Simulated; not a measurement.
# Ir2Eu4Ga6, PBE: a self-consistent calculation at fixed positions

Program: an electronic-structure code (development build), plane waves with its own PAW datasets. The cell matches entry 8102952 of the Crystallography Open Database, at 1.032 times its volume per atom.

## Input

Lengths are in Å, energies in eV and positions fractional. Keys for the starting density, mixing and convergence are left out.

```yaml
crystal:
  lattice:
    - [5.738316, 0.0, 0.0]
    - [-2.869158, 4.969532, 0.0]
    - [0.0, 0.0, 8.78265]
  atoms:
    - { symbol: Ir, position: [0.0, 0.0, 0.0] }
    - { symbol: Ir, position: [0.0, 0.0, 0.5] }
    - { symbol: Eu, position: [0.66667, 0.33333, 0.55235] }
    - { symbol: Eu, position: [0.33334, 0.66667, 0.05235] }
    - { symbol: Eu, position: [0.66667, 0.33333, 0.94765] }
    - { symbol: Eu, position: [0.33333, 0.66666, 0.44765] }
    - { symbol: Ga, position: [0.3178, 0.1589, 0.25] }
    - { symbol: Ga, position: [0.1589, 0.3178, 0.75] }
    - { symbol: Ga, position: [0.8411, 0.1589, 0.25] }
    - { symbol: Ga, position: [0.6822, 0.8411, 0.75] }
    - { symbol: Ga, position: [0.8411, 0.6822, 0.25] }
    - { symbol: Ga, position: [0.1589, 0.8411, 0.75] }
kpoints:
  mp_grid: { grid: [4, 4, 2], shift: [0.0, 0.0, 0.0] }
magnetization:
  spin_polarized: false
scf:
  occupations: { method: fermi_dirac }
  lower_state_search: "off"
hamiltonian:
  pseudopotentials: { kind: paw }
  xc: pbe
basis:
  ecutwfc: 420
```

## Result

- Free energy: -81616.6137 eV per cell, -6801.3845 eV per atom (its zero depends on the PAW datasets)
- Energy extrapolated to zero smearing: -81614.9908 eV per cell
- Valence electrons: 180
- k-points at the start of the run: 8
- Spin: not polarised

Electrons near each atom are the smooth valence density's integral over a sphere (radii in Å: Ir 1.40, Eu 1.40, Ga 1.40). The spheres may overlap, only waves up to 11 Å⁻¹ are summed, and the values aren't ionic charges.

| Atom | Electrons |
|---|---|
| Ir 1 | 15.85 |
| Ir 2 | 15.85 |
| Eu 3 | 14.75 |
| Eu 4 | 14.75 |
| Eu 5 | 14.75 |
| Eu 6 | 14.75 |
| Ga 7 | 12.06 |
| Ga 8 | 12.06 |
| Ga 9 | 12.06 |
| Ga 10 | 12.06 |
| Ga 11 | 12.06 |
| Ga 12 | 12.06 |

Long-wave Fourier components of the smooth valence density, as its integral over the cell times exp(-iG·r), in electrons:

| h k l | d, Å | Re | Im |
|---|---|---|---|
| 0 1 0 | 4.970 | 16.1 | 0.00 |
| 1 0 0 | 4.970 | 16.1 | 0.00 |
| 1 -1 0 | 4.970 | 16.1 | 0.00 |
| 0 0 2 | 4.391 | 1.71 | 0.00 |
| 0 1 1 | 4.325 | -2.60 | 0.00 |
| 0 1 -1 | 4.325 | 2.60 | 0.00 |
| 1 0 1 | 4.325 | 2.60 | 0.00 |
| 1 0 -1 | 4.325 | -2.60 | 0.00 |
| 1 -1 1 | 4.325 | -2.60 | 0.00 |
| 1 -1 -1 | 4.325 | 2.60 | 0.00 |
| 0 1 2 | 3.291 | -7.43 | 0.00 |
| 0 1 -2 | 3.291 | -7.43 | 0.00 |
| 1 0 2 | 3.291 | -7.43 | 0.00 |
| 1 0 -2 | 3.291 | -7.43 | 0.00 |

This state isn't known to be the ground state.
